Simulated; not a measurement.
# Au3Se4Nb, HSE06: a self-consistent calculation at fixed positions

Program: an electronic-structure code (development build), plane waves with its own PAW datasets. The cell is a crystal's, with a point defect. It was generated, and needn't be a real material.

## Input

Lengths are in Å, energies in eV and positions fractional. Keys for the starting density, mixing and convergence are left out.

```yaml
crystal:
  lattice:
    - [5.738506, -0.003821, -0.019811]
    - [-0.003821, 5.763455, -0.000454]
    - [-0.019811, -0.000454, 5.695119]
  atoms:
    - { symbol: Au, position: [0.00604, 0.478031, 0.505707] }
    - { symbol: Au, position: [0.52565, 0.964729, 0.492561] }
    - { symbol: Se, position: [0.48618, 0.473499, 0.998403] }
    - { symbol: Nb, position: [0.461786, 0.496042, 0.511612] }
    - { symbol: Se, position: [0.222901, 0.2563, 0.261393] }
    - { symbol: Se, position: [0.211449, 0.748511, 0.766484] }
    - { symbol: Au, position: [0.762888, 0.750097, 0.25816] }
    - { symbol: Se, position: [0.736319, 0.238038, 0.735839] }
kpoints:
  mp_grid: { grid: [2, 2, 2], shift: [0, 0, 0] }
magnetization:
  spin_polarized: false
scf:
  occupations: { method: methfessel_paxton, width: 0.0182 }
hamiltonian:
  pseudopotentials: { kind: paw }
  xc: hse06
total_charge: 1
basis:
  ecutwfc: 420
```

## Result

The hybrid ran on the mesh above. Its free energy and density were then corrected to a 3×3×3 mesh, by adding the change that a PBE run showed between the two meshes.

- Free energy: -65900.6405 eV per cell, -8237.5801 eV per atom (its zero depends on the PAW datasets)
- Valence electrons: 133
- k-points at the start of the run: 8
- Spin: not polarised

Electrons near each atom are the smooth valence density's integral over a sphere (radii in Å: Au 1.40, Se 1.40, Nb 1.40). The spheres may overlap, only waves up to 11 Å⁻¹ are summed, and the values aren't ionic charges.

| Atom | Electrons |
|---|---|
| Au 1 | 18.29 |
| Au 2 | 18.18 |
| Se 3 | 15.02 |
| Nb 4 | 11.48 |
| Se 5 | 15.31 |
| Se 6 | 15.06 |
| Au 7 | 18.13 |
| Se 8 | 15.22 |

Long-wave Fourier components of the smooth valence density, as its integral over the cell times exp(-iG·r), in electrons:

| h k l | d, Å | Re | Im |
|---|---|---|---|
| 0 1 0 | 5.763 | -24.2 | 1.19 |
| 1 0 0 | 5.738 | -18.2 | 1.12 |
| 0 0 1 | 5.695 | -30.9 | -1.65 |
| 1 -1 0 | 4.069 | -4.64 | 7.27 |
| 1 1 0 | 4.064 | -10.2 | 7.81 |
| 1 0 -1 | 4.056 | -5.96 | -2.19 |
| 0 1 -1 | 4.051 | -5.55 | 0.04 |
| 0 1 1 | 4.051 | -1.56 | -1.17 |
| 1 0 1 | 4.028 | -2.19 | -3.94 |
| 1 -1 -1 | 3.318 | 22.6 | 35.8 |
| 1 1 -1 | 3.316 | 36.2 | -44.1 |
| 1 -1 1 | 3.303 | 30.8 | -55.4 |
| 1 1 1 | 3.300 | 25.4 | 50.1 |
| 0 2 0 | 2.882 | -5.51 | 10.9 |

This state isn't known to be the ground state.
